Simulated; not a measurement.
# F2, a composed functional: a self-consistent calculation at fixed positions

Program: an electronic-structure code (development build), plane waves with its own PAW datasets. The system is an isolated atom, molecule or cluster in a periodic box.

## Input

Lengths are in Å, energies in eV and positions fractional. Keys for the starting density, mixing and convergence are left out.

```yaml
crystal:
  lattice:
    - [9.938247, 0.0, 0.0]
    - [0.0, 10.131161, 0.0]
    - [0.0, 0.0, 9.158287]
  atoms:
    - { symbol: F, position: [0.095415, 0.601879, 0.691564] }
    - { symbol: F, position: [0.097551, 0.69712, 0.652016] }
kpoints:
  mp_grid: { grid: [1, 1, 1], shift: [0.0, 0.0, 0.0] }
magnetization:
  spin_polarized: false
scf:
  occupations: { method: fermi_dirac }
  lower_state_search: "off"
hamiltonian:
  pseudopotentials: { kind: paw }
  xc: { exchange: r2scan, correlation: pbe }
basis:
  ecutwfc: 500
```

## Result

- Free energy: -1607.9935 eV per cell, -803.9968 eV per atom (its zero depends on the PAW datasets)
- Energy extrapolated to zero smearing: -1607.9935 eV per cell
- Valence electrons: 14
- k-points at the start of the run: 1
- Spin: not polarised

Electrons near each atom are the smooth valence density's integral over a sphere (radii in Å: F 0.96). The spheres may overlap, only waves up to 11 Å⁻¹ are summed, and the values aren't ionic charges.

| Atom | Electrons |
|---|---|
| F 1 | 8.12 |
| F 2 | 8.12 |

Long-wave Fourier components of the smooth valence density, as its integral over the cell times exp(-iG·r), in electrons:

| h k l | d, Å | Re | Im |
|---|---|---|---|
| 0 1 0 | 10.131 | -7.69 | 10.5 |
| 1 0 0 | 9.938 | 11.2 | -7.77 |
| 0 0 1 | 9.158 | -6.35 | 11.9 |
| 1 1 0 | 7.095 | -0.32 | 12.6 |
| 1 -1 0 | 7.095 | -12.0 | -4.15 |
| 0 1 1 | 6.794 | -5.64 | -11.7 |
| 0 1 -1 | 6.794 | 11.9 | 1.68 |
| 1 0 1 | 6.735 | 1.50 | 13.0 |
| 1 0 -1 | 6.735 | -11.7 | -5.97 |
| 1 1 1 | 5.609 | -11.0 | -6.25 |
| 1 1 -1 | 5.609 | 10.4 | -5.25 |
| 1 -1 1 | 5.609 | 8.63 | -7.97 |
| 1 -1 -1 | 5.609 | 2.00 | 12.5 |
| 0 2 0 | 5.066 | -3.14 | -9.89 |

This state isn't known to be the ground state.
